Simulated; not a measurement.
# Sr2MnO2Br2, r2SCAN +U: a self-consistent calculation at fixed positions

Program: an electronic-structure code (development build), plane waves with its own PAW datasets. The cell is a known structure type with other elements put in, at an estimated volume. It was generated, and needn't be a real material.

## Input

Lengths are in Å, energies in eV and positions fractional. Keys for the starting density, mixing and convergence are left out.

```yaml
crystal:
  lattice:
    - [0.0, 4.00706733, 0.0]
    - [4.00706733, 0.0, 0.0]
    - [2.00353316, 2.00353316, -8.60249262]
  atoms:
    - { symbol: Sr, position: [0.395, 0.395, 0.21] }
    - { symbol: Sr, position: [0.605, 0.605, 0.79] }
    - { symbol: Mn, position: [0.0, 0.0, 0.0] }
    - { symbol: O, position: [0.5, 0.0, 0.0] }
    - { symbol: O, position: [0.0, 0.5, 0.0] }
    - { symbol: Br, position: [0.147, 0.147, 0.706] }
    - { symbol: Br, position: [0.853, 0.853, 0.294] }
kpoints:
  mp_grid: { grid: [5, 5, 2], shift: [0.0, 0.0, 0.0] }
magnetization:
  spin_polarized: true
scf:
  occupations: { method: fermi_dirac, width: 0.0131 }
hamiltonian:
  pseudopotentials: { kind: paw }
  xc: r2scan
  hubbard:
    projectors: all-electron-ortho-atomic
    sites: [{ species: Mn, l: d, u_eff: 4.43 }]
basis:
  ecutwfc: 500
```

## Result

- Free energy: -17746.0457 eV per cell, -2535.1494 eV per atom (its zero depends on the PAW datasets)
- Energy extrapolated to zero smearing: -17746.0450 eV per cell
- Valence electrons: 61
- k-points at the start of the run: 18
- Spin: collinear
- Total spin moment of the cell: about 4.9 μB

Electrons near each atom are the smooth valence density's integral over a sphere (radii in Å: Sr 1.40, Mn 1.40, O 0.95, Br 1.40). The spheres may overlap, only waves up to 11 Å⁻¹ are summed, and the values aren't ionic charges. The spin moments are the program's own, from other spheres that don't overlap.

| Atom | Electrons | Spin moment, μB |
|---|---|---|
| Sr 1 | 8.11 | 0.00 |
| Sr 2 | 8.11 | 0.00 |
| Mn 3 | 14.83 | 3.97 |
| O 4 | 5.75 | 0.05 |
| O 5 | 5.75 | 0.05 |
| Br 6 | 6.32 | 0.02 |
| Br 7 | 6.32 | 0.02 |

Eigenvalues of the Hubbard occupation matrices (spin up; spin down):

- Mn 3 3d: 0.95 0.97 0.99 0.99 1.00; 0.04 0.04 0.05 0.09 0.14

Long-wave Fourier components of the smooth valence density, as its integral over the cell times exp(-iG·r), in electrons:

| h k l | d, Å | Re | Im |
|---|---|---|---|
| 0 0 1 | 8.602 | 27.0 | 0.00 |
| 0 0 2 | 4.301 | 3.88 | 0.00 |
| 0 1 0 | 3.903 | 7.28 | 0.00 |
| 0 1 1 | 3.903 | 7.28 | 0.00 |
| 1 0 0 | 3.903 | 7.28 | 0.00 |
| 1 0 1 | 3.903 | 7.28 | 0.00 |
| 0 1 2 | 3.285 | 8.55 | 0.00 |
| 1 0 2 | 3.285 | 8.55 | 0.00 |
| 0 1 -1 | 3.285 | 8.55 | 0.00 |
| 1 0 -1 | 3.285 | 8.55 | 0.00 |
| 0 0 3 | 2.868 | 16.9 | 0.00 |
| 1 1 1 | 2.833 | 14.9 | 0.00 |
| 1 -1 0 | 2.833 | 14.9 | 0.00 |
| 1 1 2 | 2.691 | 1.91 | 0.00 |

This state isn't known to be the ground state.
